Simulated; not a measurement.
# SbRhMn, r2SCAN with spin-orbit coupling: a self-consistent calculation at fixed positions

Program: an electronic-structure code (development build), plane waves with its own PAW datasets. The cell matches entry 1538780 of the Crystallography Open Database, at 0.996 times its volume per atom.

## Input

Lengths are in Å, energies in eV and positions fractional. Keys for the starting density, mixing and convergence are left out.

```yaml
crystal:
  lattice:
    - [0.0, 3.068464, 3.068464]
    - [3.068464, 0.0, 3.068464]
    - [3.068464, 3.068464, 0.0]
  atoms:
    - { symbol: Sb, position: [0.0, 0.0, 0.0] }
    - { symbol: Rh, position: [0.25, 0.25, 0.25] }
    - { symbol: Mn, position: [0.5, 0.5, 0.5] }
kpoints:
  mp_grid: { grid: [5, 5, 5], shift: [0.0, 0.0, 0.0] }
magnetization:
  noncollinear: true
  spin_orbit: true
scf:
  occupations: { method: fermi_dirac, width: 0.1118 }
hamiltonian:
  pseudopotentials: { kind: paw_fr }
  xc: r2scan
basis:
  ecutwfc: 500
```

## Result

- Free energy: -16798.3863 eV per cell, -5599.4621 eV per atom (its zero depends on the PAW datasets)
- Energy extrapolated to zero smearing: -16798.2443 eV per cell
- Valence electrons: 47
- k-points at the start of the run: 10
- Spin: spinor wavefunctions, with every site's spin moment under 0.01 μB

Electrons near each atom are the smooth valence density's integral over a sphere (radii in Å: Sb 1.40, Rh 1.40, Mn 1.40). The spheres may overlap, only waves up to 11 Å⁻¹ are summed, and the values aren't ionic charges.

| Atom | Electrons |
|---|---|
| Sb 1 | 13.19 |
| Rh 2 | 16.46 |
| Mn 3 | 14.22 |

Long-wave Fourier components of the smooth valence density, as its integral over the cell times exp(-iG·r), in electrons:

| h k l | d, Å | Re | Im |
|---|---|---|---|
| 0 0 1 | 3.543 | -1.35 | -12.1 |
| 0 1 0 | 3.543 | -1.35 | -12.1 |
| 1 0 0 | 3.543 | -1.35 | -12.1 |
| 1 1 1 | 3.543 | -1.35 | 12.1 |
| 0 1 1 | 3.068 | 8.61 | 0.00 |
| 1 0 1 | 3.068 | 8.61 | 0.00 |
| 1 1 0 | 3.068 | 8.61 | 0.00 |
| 0 1 -1 | 2.170 | 22.0 | 0.00 |
| 1 0 -1 | 2.170 | 22.0 | 0.00 |
| 1 1 2 | 2.170 | 22.0 | 0.00 |
| 1 2 1 | 2.170 | 22.0 | 0.00 |
| 1 -1 0 | 2.170 | 22.0 | 0.00 |
| 2 1 1 | 2.170 | 22.0 | 0.00 |
| 1 1 -1 | 1.850 | -1.62 | -5.73 |

A later search on this cell and these settings reached a lower state, so the state above isn't the ground state.
